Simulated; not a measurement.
# Hg2Ir4, PBE with spin-orbit coupling: a self-consistent calculation at fixed positions

Program: an electronic-structure code (development build), plane waves with its own PAW datasets. The cell is a known structure type with other elements put in, at an estimated volume. It was generated, and needn't be a real material.

## Input

Lengths are in Å, energies in eV and positions fractional. Keys for the starting density, mixing and convergence are left out.

```yaml
crystal:
  lattice:
    - [1.96036542, 2.87548258, 0.0]
    - [1.96036542, -2.87548258, 0.0]
    - [0.0, 0.0, -10.45248567]
  atoms:
    - { symbol: Hg, position: [0.334, 0.666, 0.0] }
    - { symbol: Hg, position: [0.666, 0.334, 0.5] }
    - { symbol: Ir, position: [0.056, 0.944, 0.868], spin: 1, spin_axis: [0.0, 0.0, -1.0] }
    - { symbol: Ir, position: [0.944, 0.056, 0.368], spin: 1, spin_axis: [0.0, 0.0, -1.0] }
    - { symbol: Ir, position: [0.389, 0.611, 0.632], spin: 1, spin_axis: [0.0, 0.0, -1.0] }
    - { symbol: Ir, position: [0.611, 0.389, 0.132], spin: 1, spin_axis: [0.0, 0.0, -1.0] }
kpoints:
  mp_grid: { grid: [6, 6, 2], shift: [0.0, 0.0, 0.5] }
magnetization:
  noncollinear: true
  spin_orbit: true
scf:
  occupations: { method: fermi_dirac }
hamiltonian:
  pseudopotentials: { kind: paw_fr }
  xc: pbe
basis:
  ecutwfc: 420
```

## Result

- Free energy: -75556.2037 eV per cell, -12592.7006 eV per atom (its zero depends on the PAW datasets)
- Energy extrapolated to zero smearing: -75556.0470 eV per cell
- Valence electrons: 108
- k-points at the start of the run: 20
- Spin: spinor wavefunctions, with every site's spin moment under 0.01 μB

Electrons near each atom are the smooth valence density's integral over a sphere (radii in Å: Hg 1.40, Ir 1.40). The spheres may overlap, only waves up to 11 Å⁻¹ are summed, and the values aren't ionic charges.

| Atom | Electrons |
|---|---|
| Hg 1 | 19.95 |
| Hg 2 | 19.95 |
| Ir 3 | 16.15 |
| Ir 4 | 16.15 |
| Ir 5 | 16.16 |
| Ir 6 | 16.16 |

Long-wave Fourier components of the smooth valence density, as its integral over the cell times exp(-iG·r), in electrons:

| h k l | d, Å | Re | Im |
|---|---|---|---|
| 0 0 2 | 5.226 | 28.7 | -0.01 |
| 0 1 0 | 3.240 | -9.66 | 0.00 |
| 1 0 0 | 3.240 | -9.66 | 0.00 |
| 0 1 1 | 3.094 | -14.8 | 17.9 |
| 0 1 -1 | 3.094 | 14.8 | 17.9 |
| 1 0 1 | 3.094 | 14.8 | -17.9 |
| 1 0 -1 | 3.094 | -14.8 | -17.9 |
| 1 -1 0 | 2.876 | 6.06 | 0.00 |
| 1 -1 1 | 2.772 | -4.45 | -0.12 |
| 1 -1 -1 | 2.772 | 4.45 | -0.12 |
| 0 1 2 | 2.753 | -11.8 | 30.8 |
| 0 1 -2 | 2.753 | -11.8 | -30.8 |
| 1 0 2 | 2.753 | -11.8 | 30.8 |
| 1 0 -2 | 2.753 | -11.8 | -30.8 |

This state isn't known to be the ground state.
